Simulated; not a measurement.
# O2HgCs2, PBE: a self-consistent calculation at fixed positions

Program: an electronic-structure code (development build), plane waves with its own PAW datasets. The cell matches entry 1537428 of the Crystallography Open Database, at 1.015 times its volume per atom.

## Input

Lengths are in Å, energies in eV and positions fractional. Keys for the starting density, mixing and convergence are left out.

```yaml
crystal:
  lattice:
    - [0.0, 4.372282, 0.0]
    - [4.372282, 0.0, 0.0]
    - [2.186141, 2.186141, -7.292163]
  atoms:
    - { symbol: O, position: [0.136, 0.136, 0.728] }
    - { symbol: O, position: [0.864, 0.864, 0.272] }
    - { symbol: Hg, position: [0.0, 0.0, 0.0] }
    - { symbol: Cs, position: [0.343, 0.343, 0.314] }
    - { symbol: Cs, position: [0.657, 0.657, 0.686] }
kpoints:
  mp_grid: { grid: [4, 4, 3], shift: [0.5, 0.5, 0.5] }
magnetization:
  spin_polarized: false
scf:
  occupations: { method: fermi_dirac }
  lower_state_search: "off"
hamiltonian:
  pseudopotentials: { kind: paw }
  xc: pbe
basis:
  ecutwfc: 420
```

## Result

- Free energy: -26290.0403 eV per cell, -5258.0081 eV per atom (its zero depends on the PAW datasets)
- Energy extrapolated to zero smearing: -26290.0403 eV per cell
- Valence electrons: 50
- k-points at the start of the run: 16
- Spin: not polarised

Electrons near each atom are the smooth valence density's integral over a sphere (radii in Å: O 0.95, Hg 1.40, Cs 1.40). The spheres may overlap, only waves up to 11 Å⁻¹ are summed, and the values aren't ionic charges.

| Atom | Electrons |
|---|---|
| O 1 | 5.56 |
| O 2 | 5.56 |
| Hg 3 | 18.85 |
| Cs 4 | 6.71 |
| Cs 5 | 6.71 |

Long-wave Fourier components of the smooth valence density, as its integral over the cell times exp(-iG·r), in electrons:

| h k l | d, Å | Re | Im |
|---|---|---|---|
| 0 0 1 | 7.292 | 10.9 | 0.00 |
| 0 1 0 | 4.188 | 17.0 | 0.00 |
| 0 1 1 | 4.188 | 17.0 | 0.00 |
| 1 0 0 | 4.188 | 17.0 | 0.00 |
| 1 0 1 | 4.188 | 17.0 | 0.00 |
| 0 0 2 | 3.646 | -1.54 | 0.00 |
| 0 1 2 | 3.251 | 12.1 | 0.00 |
| 0 1 -1 | 3.251 | 12.1 | 0.00 |
| 1 0 2 | 3.251 | 12.1 | 0.00 |
| 1 0 -1 | 3.251 | 12.1 | 0.00 |
| 1 1 1 | 3.092 | 28.3 | 0.00 |
| 1 -1 0 | 3.092 | 28.3 | 0.00 |
| 1 1 0 | 2.846 | 8.56 | 0.00 |
| 1 1 2 | 2.846 | 8.56 | 0.00 |

This state isn't known to be the ground state.
